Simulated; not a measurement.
# V2Rb2Br5, a composed functional: a self-consistent calculation at fixed positions

Program: an electronic-structure code (development build), plane waves with its own PAW datasets. The cell is a crystal's, with a point defect. It was generated, and needn't be a real material.

## Input

Lengths are in Å, energies in eV and positions fractional. Keys for the starting density, mixing and convergence are left out.

```yaml
crystal:
  lattice:
    - [7.426535, -0.009991, -0.055976]
    - [-3.72192, 6.420135, 0.006244]
    - [-0.047453, -0.021285, 6.307999]
  atoms:
    - { symbol: V, position: [0.023418, 0.027225, 0.932685] }
    - { symbol: V, position: [0.028568, 0.004907, 0.47508] }
    - { symbol: Rb, position: [0.348843, 0.67188, 0.73183] }
    - { symbol: Rb, position: [0.697088, 0.336649, 0.228497] }
    - { symbol: Br, position: [0.199521, 0.3363, 0.229039] }
    - { symbol: Br, position: [0.798613, 0.180726, 0.73083] }
    - { symbol: Br, position: [0.625853, 0.791111, 0.249704] }
    - { symbol: Br, position: [0.822311, 0.697947, 0.762849] }
    - { symbol: Br, position: [0.330456, 0.143254, 0.708433] }
kpoints:
  mp_grid: { grid: [3, 3, 3], shift: [0.0, 0.0, 0.0] }
magnetization:
  spin_polarized: false
scf:
  occupations: { method: gaussian, width: 0.0104 }
  lower_state_search: "off"
hamiltonian:
  pseudopotentials: { kind: paw }
  xc: { exchange: rpbe, correlation: pbe }
basis:
  ecutwfc: 420
```

## Result

- Free energy: -26334.9585 eV per cell, -2926.1065 eV per atom (its zero depends on the PAW datasets)
- Energy extrapolated to zero smearing: -26334.9573 eV per cell
- Valence electrons: 79
- k-points at the start of the run: 14
- Spin: not polarised

Electrons near each atom are the smooth valence density's integral over a sphere (radii in Å: V 1.40, Rb 1.40, Br 1.40). The spheres may overlap, only waves up to 11 Å⁻¹ are summed, and the values aren't ionic charges.

| Atom | Electrons |
|---|---|
| V 1 | 11.96 |
| V 2 | 11.83 |
| Rb 3 | 7.45 |
| Rb 4 | 7.44 |
| Br 5 | 6.12 |
| Br 6 | 6.10 |
| Br 7 | 6.07 |
| Br 8 | 6.19 |
| Br 9 | 6.22 |

Long-wave Fourier components of the smooth valence density, as its integral over the cell times exp(-iG·r), in electrons:

| h k l | d, Å | Re | Im |
|---|---|---|---|
| 1 -1 0 | 6.435 | 23.9 | 3.46 |
| 1 0 0 | 6.419 | 15.4 | 1.58 |
| 0 1 0 | 6.415 | 18.5 | -5.74 |
| 0 0 1 | 6.307 | -1.69 | 8.47 |
| 1 0 -1 | 4.536 | -4.84 | -2.29 |
| 1 -1 -1 | 4.526 | -1.95 | 1.52 |
| 0 1 -1 | 4.513 | 3.20 | -8.71 |
| 1 -1 1 | 4.483 | 1.41 | 1.35 |
| 0 1 1 | 4.482 | -8.14 | 6.11 |
| 1 0 1 | 4.463 | 5.15 | 6.39 |
| 2 -1 0 | 3.713 | 24.5 | -9.88 |
| 1 -2 0 | 3.711 | 25.5 | -5.06 |
| 1 1 0 | 3.702 | 17.3 | -7.61 |
| 2 -1 -1 | 3.221 | 4.27 | 1.74 |

This state isn't known to be the ground state.
